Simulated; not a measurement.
# Fe2Ni2O6, a composed functional: a self-consistent calculation at fixed positions

Program: an electronic-structure code (development build), plane waves with its own PAW datasets. The cell is a known structure type with other elements put in, at an estimated volume. It was generated, and needn't be a real material.

## Input

Lengths are in Å, energies in eV and positions fractional. Keys for the starting density, mixing and convergence are left out.

```yaml
crystal:
  lattice:
    - [4.9789718, 0.0, 0.0]
    - [-2.4894859, 4.31192256, 0.0]
    - [-2.4894859, 1.43730752, 4.59626005]
  atoms:
    - { symbol: Fe, position: [0.35543, 0.64457, 0.06629] }
    - { symbol: Fe, position: [0.64457, 0.35543, 0.93371] }
    - { symbol: Ni, position: [0.14643, 0.85357, 0.43929] }
    - { symbol: Ni, position: [0.85357, 0.14643, 0.56071] }
    - { symbol: O, position: [0.56215, 0.77853, 0.73494] }
    - { symbol: O, position: [0.22147, 0.04868, 0.73494] }
    - { symbol: O, position: [0.95132, 0.43785, 0.73494] }
    - { symbol: O, position: [0.43785, 0.22147, 0.26506] }
    - { symbol: O, position: [0.77853, 0.95132, 0.26506] }
    - { symbol: O, position: [0.04868, 0.56215, 0.26506] }
kpoints:
  mp_grid: { grid: [5, 5, 4], shift: [0.0, 0.0, 0.0] }
magnetization:
  spin_polarized: false
scf:
  occupations: { method: fermi_dirac }
  lower_state_search: "off"
hamiltonian:
  pseudopotentials: { kind: paw }
  xc: { exchange: { b88: 0.48, pbe: 0.52 }, correlation: lyp }
basis:
  ecutwfc: 420
```

## Result

- Free energy: -24063.5182 eV per cell, -2406.3518 eV per atom (its zero depends on the PAW datasets)
- Energy extrapolated to zero smearing: -24063.3551 eV per cell
- Valence electrons: 104
- k-points at the start of the run: 51
- Spin: not polarised

Electrons near each atom are the smooth valence density's integral over a sphere (radii in Å: Fe 1.40, Ni 1.38, O 0.95). The spheres may overlap, only waves up to 11 Å⁻¹ are summed, and the values aren't ionic charges.

| Atom | Electrons |
|---|---|
| Fe 1 | 15.67 |
| Fe 2 | 15.67 |
| Ni 3 | 18.63 |
| Ni 4 | 18.63 |
| O 5 | 5.63 |
| O 6 | 5.63 |
| O 7 | 5.63 |
| O 8 | 5.63 |
| O 9 | 5.63 |
| O 10 | 5.63 |

Long-wave Fourier components of the smooth valence density, as its integral over the cell times exp(-iG·r), in electrons:

| h k l | d, Å | Re | Im |
|---|---|---|---|
| 0 0 1 | 4.596 | -7.23 | 0.00 |
| 1 0 0 | 4.115 | 4.41 | 0.00 |
| 1 -1 -1 | 4.115 | 4.41 | 0.00 |
| 0 1 0 | 4.115 | 4.41 | 0.00 |
| 0 1 1 | 3.656 | -16.9 | 0.00 |
| 1 0 -1 | 3.656 | -16.9 | 0.00 |
| 1 -1 0 | 3.656 | -16.9 | 0.00 |
| 0 1 -1 | 2.692 | -38.2 | 0.00 |
| 1 0 1 | 2.692 | -38.2 | 0.00 |
| 1 -1 -2 | 2.692 | -38.2 | 0.00 |
| 1 1 0 | 2.490 | 33.6 | 0.00 |
| 1 -2 -1 | 2.490 | 33.6 | 0.00 |
| 2 -1 -1 | 2.490 | 33.6 | 0.00 |
| 0 1 2 | 2.323 | -0.41 | 0.00 |

This state isn't known to be the ground state.
